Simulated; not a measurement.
# B2La, r2SCAN: a self-consistent calculation at fixed positions

Program: an electronic-structure code (development build), plane waves with its own PAW datasets. The cell is a known structure type with other elements put in, then strained and with its atoms displaced. It was generated, and needn't be a real material.

## Input

Lengths are in Å, energies in eV and positions fractional. Keys for the starting density, mixing and convergence are left out.

```yaml
crystal:
  lattice:
    - [1.727282, 3.081813, 0.005708]
    - [-1.761863, 3.101779, 0.034955]
    - [-0.035959, 0.028865, 4.413788]
  atoms:
    - { symbol: B, position: [0.318668, 0.26453, 0.487061] }
    - { symbol: B, position: [0.673925, 0.667385, 0.445852] }
    - { symbol: La, position: [0.013964, 0.039599, 0.992726] }
kpoints:
  mp_grid: { grid: [6, 6, 4], shift: [0.5, 0.5, 0.5] }
magnetization:
  spin_polarized: false
scf:
  occupations: { method: fermi_dirac, width: 0.0241 }
  lower_state_search: "off"
hamiltonian:
  pseudopotentials: { kind: paw }
  xc: r2scan
basis:
  ecutwfc: 500
```

## Result

- Free energy: -6577.9426 eV per cell, -2192.6475 eV per atom (its zero depends on the PAW datasets)
- Energy extrapolated to zero smearing: -6577.9410 eV per cell
- Valence electrons: 17
- k-points at the start of the run: 72
- Spin: not polarised

Electrons near each atom are the smooth valence density's integral over a sphere (radii in Å: B 1.15, La 1.40). The spheres may overlap, only waves up to 11 Å⁻¹ are summed, and the values aren't ionic charges.

| Atom | Electrons |
|---|---|
| B 1 | 2.68 |
| B 2 | 2.67 |
| La 3 | 8.32 |

Long-wave Fourier components of the smooth valence density, as its integral over the cell times exp(-iG·r), in electrons:

| h k l | d, Å | Re | Im |
|---|---|---|---|
| 0 0 1 | 4.413 | 2.46 | -0.61 |
| 1 1 0 | 3.091 | 1.90 | -1.90 |
| 0 1 0 | 3.053 | 3.16 | -1.21 |
| 1 0 0 | 3.024 | 2.77 | -0.40 |
| 1 1 1 | 2.548 | 3.88 | -0.26 |
| 0 1 1 | 2.535 | 3.54 | -0.20 |
| 1 1 -1 | 2.517 | 4.23 | -1.00 |
| 1 0 -1 | 2.504 | 3.30 | -0.49 |
| 0 1 -1 | 2.487 | 2.88 | -0.79 |
| 1 0 1 | 2.485 | 3.73 | 0.16 |
| 0 0 2 | 2.207 | 2.92 | 0.63 |
| 1 1 2 | 1.807 | 0.71 | -0.40 |
| 0 1 2 | 1.806 | 0.73 | -0.29 |
| 1 0 -2 | 1.789 | 0.78 | -0.13 |

This state isn't known to be the ground state.
